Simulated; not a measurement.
# Yb2Ag4, PBE: a self-consistent calculation at fixed positions

Program: an electronic-structure code (development build), plane waves with its own PAW datasets. The cell is a known structure type with other elements put in, at an estimated volume. It was generated, and needn't be a real material.

## Input

Lengths are in Å, energies in eV and positions fractional. Keys for the starting density, mixing and convergence are left out.

```yaml
crystal:
  lattice:
    - [-2.32402, 3.7752, 3.959907]
    - [4.648039, 0.0, 0.0]
    - [2.32402, 3.7752, -3.959907]
  atoms:
    - { symbol: Yb, position: [0.78875, 0.53875, 0.71125] }
    - { symbol: Yb, position: [0.21125, 0.46125, 0.28875] }
    - { symbol: Ag, position: [0.61225, 0.16449, 0.28327] }
    - { symbol: Ag, position: [0.21673, 0.16449, 0.88775] }
    - { symbol: Ag, position: [0.38775, 0.83551, 0.71673] }
    - { symbol: Ag, position: [0.78327, 0.83551, 0.11225] }
kpoints:
  mp_grid: { grid: [4, 5, 4], shift: [0.5, 0.5, 0.5] }
magnetization:
  spin_polarized: false
scf:
  occupations: { method: fermi_dirac, width: 0.0129 }
  lower_state_search: "off"
hamiltonian:
  pseudopotentials: { kind: paw }
  xc: pbe
basis:
  ecutwfc: 420
```

## Result

- Free energy: -57953.9874 eV per cell, -9658.9979 eV per atom (its zero depends on the PAW datasets)
- Energy extrapolated to zero smearing: -57953.9871 eV per cell
- Valence electrons: 124
- k-points at the start of the run: 26
- Spin: not polarised

Electrons near each atom are the smooth valence density's integral over a sphere (radii in Å: Yb 1.40, Ag 1.40). The spheres may overlap, only waves up to 11 Å⁻¹ are summed, and the values aren't ionic charges.

| Atom | Electrons |
|---|---|
| Yb 1 | 21.96 |
| Yb 2 | 21.96 |
| Ag 3 | 18.14 |
| Ag 4 | 18.14 |
| Ag 5 | 18.14 |
| Ag 6 | 18.14 |

Long-wave Fourier components of the smooth valence density, as its integral over the cell times exp(-iG·r), in electrons:

| h k l | d, Å | Re | Im |
|---|---|---|---|
| 0 0 1 | 5.465 | 8.38 | 0.00 |
| 1 0 0 | 5.465 | -8.38 | 0.00 |
| 0 1 0 | 4.009 | -6.07 | 0.00 |
| 1 -1 -1 | 4.009 | -6.07 | 0.00 |
| 1 0 -1 | 3.960 | 4.96 | 0.00 |
| 1 0 1 | 3.775 | 9.17 | 0.00 |
| 1 -1 -2 | 2.800 | 28.3 | 0.00 |
| 2 -1 -1 | 2.800 | -28.3 | 0.00 |
| 0 1 -1 | 2.800 | 28.3 | 0.00 |
| 1 1 0 | 2.800 | -28.3 | 0.00 |
| 0 1 2 | 2.748 | 49.3 | 0.00 |
| 1 1 1 | 2.748 | 49.3 | 0.00 |
| 1 -1 1 | 2.748 | 49.3 | 0.00 |
| 2 -1 0 | 2.748 | 49.3 | 0.00 |

This state isn't known to be the ground state.
